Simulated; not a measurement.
# Tm2Se2, r2SCAN: a self-consistent calculation at fixed positions

Program: an electronic-structure code (development build), plane waves with its own PAW datasets. The cell is a known structure type with other elements put in, at an estimated volume. It was generated, and needn't be a real material.

## Input

Lengths are in Å, energies in eV and positions fractional. Keys for the starting density, mixing and convergence are left out.

```yaml
crystal:
  lattice:
    - [2.93819601, 2.93819601, 0.0]
    - [-2.93819601, 2.93819601, 0.0]
    - [0.0, 0.0, 5.87639203]
  atoms:
    - { symbol: Tm, position: [0.0, 0.0, 0.0], spin: 1.0 }
    - { symbol: Tm, position: [0.5, 0.5, 0.5], spin: 1.0 }
    - { symbol: Se, position: [0.0, 0.0, 0.5] }
    - { symbol: Se, position: [0.5, 0.5, 0.0] }
kpoints:
  mp_grid: { grid: [4, 4, 3], shift: [0.0, 0.0, 0.5] }
magnetization:
  spin_polarized: true
scf:
  occupations: { method: fermi_dirac, width: 0.0605 }
hamiltonian:
  pseudopotentials: { kind: paw }
  xc: r2scan
basis:
  ecutwfc: 500
```

## Result

- Free energy: -36810.7739 eV per cell, -9202.6935 eV per atom (its zero depends on the PAW datasets)
- Energy extrapolated to zero smearing: -36810.7468 eV per cell
- Valence electrons: 78
- k-points at the start of the run: 26 (the crystal's symmetry wasn't imposed)
- Spin: collinear
- Total spin moment of the cell: about 2.4 μB

Electrons near each atom are the smooth valence density's integral over a sphere (radii in Å: Tm 1.40, Se 1.40). The spheres may overlap, only waves up to 11 Å⁻¹ are summed, and the values aren't ionic charges. The spin moments are the program's own, from other spheres that don't overlap.

| Atom | Electrons | Spin moment, μB |
|---|---|---|
| Tm 1 | 20.86 | 1.24 |
| Tm 2 | 20.86 | 1.24 |
| Se 3 | 15.25 | -0.01 |
| Se 4 | 15.25 | -0.01 |

Long-wave Fourier components of the smooth valence density, as its integral over the cell times exp(-iG·r), in electrons:

| h k l | d, Å | Re | Im |
|---|---|---|---|
| 0 1 1 | 3.393 | 10.1 | 0.00 |
| 0 1 -1 | 3.393 | 10.1 | 0.00 |
| 1 0 1 | 3.393 | 10.1 | 0.00 |
| 1 0 -1 | 3.393 | 10.1 | 0.00 |
| 0 0 2 | 2.938 | 52.9 | 0.00 |
| 1 1 0 | 2.938 | 52.8 | 0.00 |
| 1 -1 0 | 2.938 | 52.8 | 0.00 |
| 1 1 2 | 2.078 | 40.3 | 0.00 |
| 1 1 -2 | 2.078 | 40.3 | 0.00 |
| 1 -1 2 | 2.078 | 40.3 | 0.00 |
| 1 -1 -2 | 2.078 | 40.3 | 0.00 |
| 0 2 0 | 2.078 | 40.3 | 0.00 |
| 2 0 0 | 2.078 | 40.4 | 0.00 |
| 0 1 3 | 1.772 | 7.03 | 0.00 |

This state isn't known to be the ground state. An open f shell has many self-consistent states, and a run often ends in a higher one.
